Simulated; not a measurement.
# NaBr, r2SCANh: a self-consistent calculation at fixed positions

Program: an electronic-structure code (development build), plane waves with its own PAW datasets. The cell is a known structure type with other elements put in, at an estimated volume. It was generated, and needn't be a real material.

## Input

Lengths are in Å, energies in eV and positions fractional. Keys for the starting density, mixing and convergence are left out.

```yaml
crystal:
  lattice:
    - [0.0, 3.00782, 3.00782]
    - [3.00782, 0.0, 3.00782]
    - [3.00782, 3.00782, 0.0]
  atoms:
    - { symbol: Na, position: [0.0, 0.0, 0.0] }
    - { symbol: Br, position: [0.5, 0.5, 0.5] }
kpoints:
  mp_grid: { grid: [3, 3, 3], shift: [0, 0, 0] }
magnetization:
  spin_polarized: false
scf:
  occupations: { method: fermi_dirac }
hamiltonian:
  pseudopotentials: { kind: paw }
  xc: r2scanh
basis:
  ecutwfc: 500
```

## Result

The hybrid ran on the mesh above. Its free energy and density were then corrected to a 5×5×5 mesh, by adding the change that an r2SCAN run showed between the two meshes.

- Free energy: -4284.7806 eV per cell, -2142.3903 eV per atom (its zero depends on the PAW datasets)
- Valence electrons: 16
- k-points at the start of the run: 4
- Spin: not polarised

Electrons near each atom are the smooth valence density's integral over a sphere (radii in Å: Na 1.40, Br 1.40). The spheres may overlap, only waves up to 11 Å⁻¹ are summed, and the values aren't ionic charges.

| Atom | Electrons |
|---|---|
| Na 1 | 8.20 |
| Br 2 | 6.14 |

Long-wave Fourier components of the smooth valence density, as its integral over the cell times exp(-iG·r), in electrons:

| h k l | d, Å | Re | Im |
|---|---|---|---|
| 0 0 1 | 3.473 | 3.32 | 0.00 |
| 0 1 0 | 3.473 | 3.32 | 0.00 |
| 1 0 0 | 3.473 | 3.32 | 0.00 |
| 1 1 1 | 3.473 | 3.32 | 0.00 |
| 0 1 1 | 3.008 | 9.57 | 0.00 |
| 1 0 1 | 3.008 | 9.57 | 0.00 |
| 1 1 0 | 3.008 | 9.57 | 0.00 |
| 0 1 -1 | 2.127 | 6.60 | 0.00 |
| 1 0 -1 | 2.127 | 6.60 | 0.00 |
| 1 1 2 | 2.127 | 6.60 | 0.00 |
| 1 2 1 | 2.127 | 6.60 | 0.00 |
| 1 -1 0 | 2.127 | 6.60 | 0.00 |
| 2 1 1 | 2.127 | 6.60 | 0.00 |
| 0 1 2 | 1.814 | 4.60 | 0.00 |

This state isn't known to be the ground state.
